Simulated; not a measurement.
# SrAg2Cl6, a composed functional: a self-consistent calculation at fixed positions

Program: an electronic-structure code (development build), plane waves with its own PAW datasets. The cell is a known structure type with other elements put in, then strained and with its atoms displaced. It was generated, and needn't be a real material.

## Input

Lengths are in Å, energies in eV and positions fractional. Keys for the starting density, mixing and convergence are left out.

```yaml
crystal:
  lattice:
    - [6.59432, -0.054668, 0.088594]
    - [-3.344504, 5.936552, -0.138461]
    - [-3.237775, 1.904823, 5.346198]
  atoms:
    - { symbol: Sr, position: [0.498312, 0.486633, 0.510809] }
    - { symbol: Ag, position: [0.746882, 0.238642, 0.287439] }
    - { symbol: Ag, position: [0.259287, 0.715932, 0.683843] }
    - { symbol: Cl, position: [0.395006, 0.33156, 0.222724] }
    - { symbol: Cl, position: [0.720663, 0.858406, 0.242975] }
    - { symbol: Cl, position: [0.140783, 0.632594, 0.242232] }
    - { symbol: Cl, position: [0.599363, 0.741949, 0.724977] }
    - { symbol: Cl, position: [0.304728, 0.152594, 0.77609] }
    - { symbol: Cl, position: [0.852776, 0.375034, 0.735012] }
kpoints:
  mp_grid: { grid: [2, 2, 2], shift: [0, 0, 0] }
magnetization:
  spin_polarized: false
scf:
  occupations: { method: fermi_dirac }
hamiltonian:
  pseudopotentials: { kind: paw }
  xc:
    exchange: pbe
    correlation: pbe
    exx: { coeff: 0.238, omega: 0.216 }
basis:
  ecutwfc: 420
```

## Result

The hybrid ran on the mesh above. Its free energy and density were then corrected to a 4×3×4 mesh, by adding the change that a PBE run showed between the two meshes.

- Free energy: -25215.1609 eV per cell, -2801.6845 eV per atom (its zero depends on the PAW datasets)
- Valence electrons: 90
- k-points at the start of the run: 8
- Spin: not polarised

Electrons near each atom are the smooth valence density's integral over a sphere (radii in Å: Sr 1.40, Ag 1.40, Cl 1.28). The spheres may overlap, only waves up to 11 Å⁻¹ are summed, and the values aren't ionic charges.

| Atom | Electrons |
|---|---|
| Sr 1 | 8.95 |
| Ag 2 | 17.81 |
| Ag 3 | 18.12 |
| Cl 4 | 6.34 |
| Cl 5 | 6.19 |
| Cl 6 | 6.20 |
| Cl 7 | 6.53 |
| Cl 8 | 6.26 |
| Cl 9 | 6.30 |

Long-wave Fourier components of the smooth valence density, as its integral over the cell times exp(-iG·r), in electrons:

| h k l | d, Å | Re | Im |
|---|---|---|---|
| 0 1 0 | 5.610 | -14.1 | -0.43 |
| 0 0 1 | 5.418 | -17.0 | -0.59 |
| 1 0 0 | 5.407 | -13.8 | 0.22 |
| 1 -1 -1 | 5.391 | 3.73 | -2.95 |
| 1 -1 0 | 4.809 | -19.8 | 5.91 |
| 0 1 1 | 4.705 | -14.4 | -6.39 |
| 1 0 -1 | 4.660 | -18.3 | 2.59 |
| 1 -2 -1 | 3.404 | 15.6 | -12.0 |
| 0 1 -1 | 3.400 | 27.2 | -0.39 |
| 1 1 0 | 3.357 | 23.1 | 5.23 |
| 1 0 1 | 3.324 | 27.4 | -0.98 |
| 2 -1 -1 | 3.296 | 17.8 | -6.06 |
| 1 -1 -2 | 3.267 | 19.1 | -6.83 |
| 1 -2 0 | 2.938 | 14.0 | 0.71 |

This state isn't known to be the ground state.
